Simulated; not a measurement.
# Cs2F6YAg, LDA: a self-consistent calculation at fixed positions

Program: an electronic-structure code (development build), plane waves with its own PAW datasets. The cell is a known structure type with other elements put in, then strained and with its atoms displaced. It was generated, and needn't be a real material.

## Input

Lengths are in Å, energies in eV and positions fractional. Keys for the starting density, mixing and convergence are left out.

```yaml
crystal:
  lattice:
    - [-0.005188, 4.744298, 4.866491]
    - [4.697358, 0.048855, 4.812447]
    - [4.78385, 4.776747, -0.037637]
  atoms:
    - { symbol: Cs, position: [0.248085, 0.253002, 0.25539] }
    - { symbol: Cs, position: [0.746191, 0.756437, 0.744497] }
    - { symbol: F, position: [0.774473, 0.218781, 0.221054] }
    - { symbol: F, position: [0.225216, 0.768231, 0.223857] }
    - { symbol: F, position: [0.222592, 0.78129, 0.777829] }
    - { symbol: F, position: [0.781984, 0.212884, 0.784822] }
    - { symbol: F, position: [0.212262, 0.225289, 0.779439] }
    - { symbol: F, position: [0.785588, 0.782893, 0.218242] }
    - { symbol: "Y", position: [0.994672, 0.000137, 8.8e-05] }
    - { symbol: Ag, position: [0.503172, 0.497846, 0.498836] }
kpoints:
  mp_grid: { grid: [3, 4, 3], shift: [0.0, 0.5, 0.0] }
magnetization:
  spin_polarized: false
scf:
  occupations: { method: fermi_dirac }
  lower_state_search: "off"
hamiltonian:
  pseudopotentials: { kind: paw }
  xc: lda
basis:
  ecutwfc: 420
```

## Result

- Free energy: -26987.6115 eV per cell, -2698.7611 eV per atom (its zero depends on the PAW datasets)
- Energy extrapolated to zero smearing: -26987.6115 eV per cell
- Valence electrons: 90
- k-points at the start of the run: 18
- Spin: not polarised

Electrons near each atom are the smooth valence density's integral over a sphere (radii in Å: Cs 1.40, F 0.96, Y 1.40, Ag 1.40). The spheres may overlap, only waves up to 11 Å⁻¹ are summed, and the values aren't ionic charges.

| Atom | Electrons |
|---|---|
| Cs 1 | 6.65 |
| Cs 2 | 6.65 |
| F 3 | 6.68 |
| F 4 | 6.66 |
| F 5 | 6.68 |
| F 6 | 6.70 |
| F 7 | 6.66 |
| F 8 | 6.68 |
| Y 9 | 9.45 |
| Ag 10 | 17.67 |

Long-wave Fourier components of the smooth valence density, as its integral over the cell times exp(-iG·r), in electrons:

| h k l | d, Å | Re | Im |
|---|---|---|---|
| 0 0 1 | 5.578 | -1.20 | -0.17 |
| 1 0 0 | 5.526 | -0.73 | 0.55 |
| 1 1 1 | 5.520 | 0.43 | 0.24 |
| 0 1 0 | 5.444 | -0.81 | -0.15 |
| 1 1 0 | 4.858 | 26.5 | 1.11 |
| 0 1 1 | 4.742 | 26.3 | 0.78 |
| 1 0 1 | 4.736 | 26.3 | 0.80 |
| 1 0 -1 | 3.426 | 17.3 | -0.04 |
| 2 1 1 | 3.397 | 17.4 | 0.63 |
| 0 1 -1 | 3.385 | 17.0 | -0.77 |
| 1 1 2 | 3.380 | 17.1 | 0.18 |
| 1 2 1 | 3.361 | 17.1 | 1.16 |
| 1 -1 0 | 3.322 | 16.5 | 1.26 |
| 1 1 -1 | 2.933 | -9.67 | 0.64 |

This state isn't known to be the ground state.
